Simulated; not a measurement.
# Sb2YbMg2, PBE +U with spin-orbit coupling: a self-consistent calculation at fixed positions

Program: an electronic-structure code (development build), plane waves with its own PAW datasets. The cell is strained, with displaced atoms. It was generated, and needn't be a real material.

## Input

Lengths are in Å, energies in eV and positions fractional. Keys for the starting density, mixing and convergence are left out.

```yaml
crystal:
  lattice:
    - [4.691634, -0.022234, 0.032089]
    - [-2.365073, 3.998763, 0.011768]
    - [0.052032, 0.052075, 7.576029]
  atoms:
    - { symbol: Sb, position: [0.704259, 0.384478, 0.233836] }
    - { symbol: Sb, position: [0.353551, 0.701602, 0.714237] }
    - { symbol: Yb, position: [0.010969, 0.970923, 0.958188] }
    - { symbol: Mg, position: [0.678357, 0.347053, 0.640218] }
    - { symbol: Mg, position: [0.361989, 0.658131, 0.364373] }
kpoints:
  mp_grid: { grid: [5, 5, 3], shift: [0.5, 0.5, 0.5] }
magnetization:
  noncollinear: true
  spin_orbit: true
scf:
  occupations: { method: fermi_dirac, width: 0.1414 }
hamiltonian:
  pseudopotentials: { kind: paw_fr }
  xc: pbe
  hubbard:
    projectors: all-electron-ortho-atomic
    sites: [{ species: Yb, l: f, u_eff: 5.47 }]
    double_counting: amf
basis:
  ecutwfc: 420
```

## Result

- Free energy: -30635.2910 eV per cell, -6127.0582 eV per atom (its zero depends on the PAW datasets)
- Energy extrapolated to zero smearing: -30635.2009 eV per cell
- Valence electrons: 74
- k-points at the start of the run: 38
- Spin: spinor wavefunctions, with every site's spin moment under 0.01 μB

Electrons near each atom are the smooth valence density's integral over a sphere (radii in Å: Sb 1.40, Yb 1.40, Mg 1.40). The spheres may overlap, only waves up to 11 Å⁻¹ are summed, and the values aren't ionic charges.

| Atom | Electrons |
|---|---|
| Sb 1 | 13.25 |
| Sb 2 | 13.38 |
| Yb 3 | 21.92 |
| Mg 4 | 8.99 |
| Mg 5 | 8.97 |

Eigenvalues of the Hubbard occupation matrices (spin and orbital together):

- Yb 3 4f: 0.87 0.87 0.99 0.99 0.99 0.99 1.00 1.00 1.00 1.00 1.00 1.00 1.00 1.00

Long-wave Fourier components of the smooth valence density, as its integral over the cell times exp(-iG·r), in electrons:

| h k l | d, Å | Re | Im |
|---|---|---|---|
| 0 0 1 | 7.575 | 7.82 | 5.61 |
| 1 -1 0 | 4.061 | 1.11 | -5.07 |
| 1 0 0 | 4.026 | 0.49 | 1.60 |
| 0 1 0 | 3.987 | -1.79 | 6.79 |
| 0 0 2 | 3.788 | -6.55 | 2.59 |
| 1 -1 1 | 3.586 | 15.9 | -5.90 |
| 1 0 1 | 3.583 | 32.1 | 3.74 |
| 1 -1 -1 | 3.572 | 27.0 | -9.53 |
| 0 1 1 | 3.549 | 14.9 | 9.03 |
| 1 0 -1 | 3.528 | 15.3 | -1.57 |
| 0 1 -1 | 3.508 | 29.6 | -8.79 |
| 1 0 2 | 2.785 | 32.0 | 5.83 |
| 1 -1 2 | 2.776 | 12.9 | 9.93 |
| 0 1 2 | 2.765 | 12.6 | 11.2 |

A later search on this cell and these settings reached a state 66 meV per atom lower, so the state above isn't the ground state.
